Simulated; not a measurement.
# Na4Br4, HSE06: a self-consistent calculation at fixed positions

Program: an electronic-structure code (development build), plane waves with its own PAW datasets. The cell is a crystal's, with a point defect. It was generated, and needn't be a real material.

## Input

Lengths are in Å, energies in eV and positions fractional. Keys for the starting density, mixing and convergence are left out.

```yaml
crystal:
  lattice:
    - [-5.95906, 2.996554, 2.970922]
    - [3.027384, -3.078167, 6.119165]
    - [3.007265, 3.054031, -0.002008]
  atoms:
    - { symbol: Na, position: [0.998047, 0.018866, 0.993302] }
    - { symbol: Br, position: [0.994792, 0.4809, 0.463498] }
    - { symbol: Na, position: [0.516941, 0.766388, 0.308963] }
    - { symbol: Na, position: [0.477113, 0.221738, 0.767979] }
    - { symbol: Na, position: [0.248768, 0.374019, 0.141642] }
    - { symbol: Br, position: [0.226005, 0.855826, 0.584013] }
    - { symbol: Br, position: [0.754475, 0.12261, 0.408965] }
    - { symbol: Br, position: [0.757461, 0.623686, 0.881112] }
kpoints:
  mp_grid: { grid: [2, 1, 3], shift: [0, 0, 0] }
magnetization:
  spin_polarized: false
scf:
  occupations: { method: fermi_dirac }
hamiltonian:
  pseudopotentials: { kind: paw }
  xc: hse06
basis:
  ecutwfc: 420
```

## Result

The hybrid ran on the mesh above. Its free energy and density were then corrected to a 3×3×5 mesh, by adding the change that a PBE run showed between the two meshes.

- Free energy: -17093.8078 eV per cell, -2136.7260 eV per atom (its zero depends on the PAW datasets)
- Valence electrons: 64
- k-points at the start of the run: 4
- Spin: not polarised

Electrons near each atom are the smooth valence density's integral over a sphere (radii in Å: Na 1.40, Br 1.40). The spheres may overlap, only waves up to 11 Å⁻¹ are summed, and the values aren't ionic charges.

| Atom | Electrons |
|---|---|
| Na 1 | 8.19 |
| Br 2 | 6.11 |
| Na 3 | 8.22 |
| Na 4 | 8.18 |
| Na 5 | 8.19 |
| Br 6 | 6.09 |
| Br 7 | 6.15 |
| Br 8 | 6.09 |

Long-wave Fourier components of the smooth valence density, as its integral over the cell times exp(-iG·r), in electrons:

| h k l | d, Å | Re | Im |
|---|---|---|---|
| 0 1 0 | 7.372 | 2.48 | -2.47 |
| 1 0 0 | 6.900 | -0.52 | -1.89 |
| 1 -1 0 | 5.548 | 3.61 | 3.19 |
| 1 1 0 | 4.646 | -2.69 | 1.00 |
| 0 0 1 | 4.107 | 1.28 | -2.93 |
| 1 0 -1 | 4.079 | 6.61 | -0.83 |
| 0 2 0 | 3.686 | -3.50 | 1.41 |
| 0 1 -1 | 3.682 | -3.66 | -8.50 |
| 1 -1 -1 | 3.639 | -2.30 | -0.78 |
| 1 -2 0 | 3.518 | 6.05 | 0.61 |
| 1 1 -1 | 3.503 | 5.95 | 1.14 |
| 0 1 1 | 3.500 | 5.93 | -1.86 |
| 2 0 0 | 3.450 | 6.39 | -0.16 |
| 2 -1 0 | 3.360 | 3.99 | -1.45 |

This state isn't known to be the ground state.
